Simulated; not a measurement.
# Br2Cr, PBE: a self-consistent calculation at fixed positions

Program: an electronic-structure code (development build), plane waves with its own PAW datasets. The cell is a known structure type with other elements put in, at an estimated volume. It was generated, and needn't be a real material.

## Input

Lengths are in Å, energies in eV and positions fractional. Keys for the starting density, mixing and convergence are left out.

```yaml
crystal:
  lattice:
    - [0.0, 2.789023, 2.789023]
    - [2.789023, 0.0, 2.789023]
    - [2.789023, 2.789023, 0.0]
  atoms:
    - { symbol: Br, position: [0.25, 0.25, 0.25] }
    - { symbol: Br, position: [0.75, 0.75, 0.75] }
    - { symbol: Cr, position: [0.0, 0.0, 0.0] }
kpoints:
  mp_grid: { grid: [6, 6, 6], shift: [0.0, 0.0, 0.0] }
magnetization:
  spin_polarized: false
scf:
  occupations: { method: fermi_dirac }
  lower_state_search: "off"
hamiltonian:
  pseudopotentials: { kind: paw }
  xc: pbe
basis:
  ecutwfc: 420
```

## Result

- Free energy: -8941.0847 eV per cell, -2980.3616 eV per atom (its zero depends on the PAW datasets)
- Energy extrapolated to zero smearing: -8941.0795 eV per cell
- Valence electrons: 28
- k-points at the start of the run: 16
- Spin: not polarised

Electrons near each atom are the smooth valence density's integral over a sphere (radii in Å: Br 1.40, Cr 1.40). The spheres may overlap, only waves up to 11 Å⁻¹ are summed, and the values aren't ionic charges.

| Atom | Electrons |
|---|---|
| Br 1 | 6.64 |
| Br 2 | 6.64 |
| Cr 3 | 14.22 |

Long-wave Fourier components of the smooth valence density, as its integral over the cell times exp(-iG·r), in electrons:

| h k l | d, Å | Re | Im |
|---|---|---|---|
| 0 0 1 | 3.220 | 9.93 | 0.00 |
| 0 1 0 | 3.220 | 9.93 | 0.00 |
| 1 0 0 | 3.220 | 9.93 | 0.00 |
| 1 1 1 | 3.220 | 9.93 | 0.00 |
| 0 1 1 | 2.789 | 4.10 | 0.00 |
| 1 0 1 | 2.789 | 4.10 | 0.00 |
| 1 1 0 | 2.789 | 4.10 | 0.00 |
| 1 2 1 | 1.972 | 7.97 | 0.00 |
| 2 1 1 | 1.972 | 7.97 | 0.00 |
| 0 1 -1 | 1.972 | 7.97 | 0.00 |
| 1 0 -1 | 1.972 | 7.97 | 0.00 |
| 1 1 2 | 1.972 | 7.97 | 0.00 |
| 1 -1 0 | 1.972 | 7.97 | 0.00 |
| 0 1 2 | 1.682 | 5.27 | 0.00 |

This state isn't known to be the ground state.
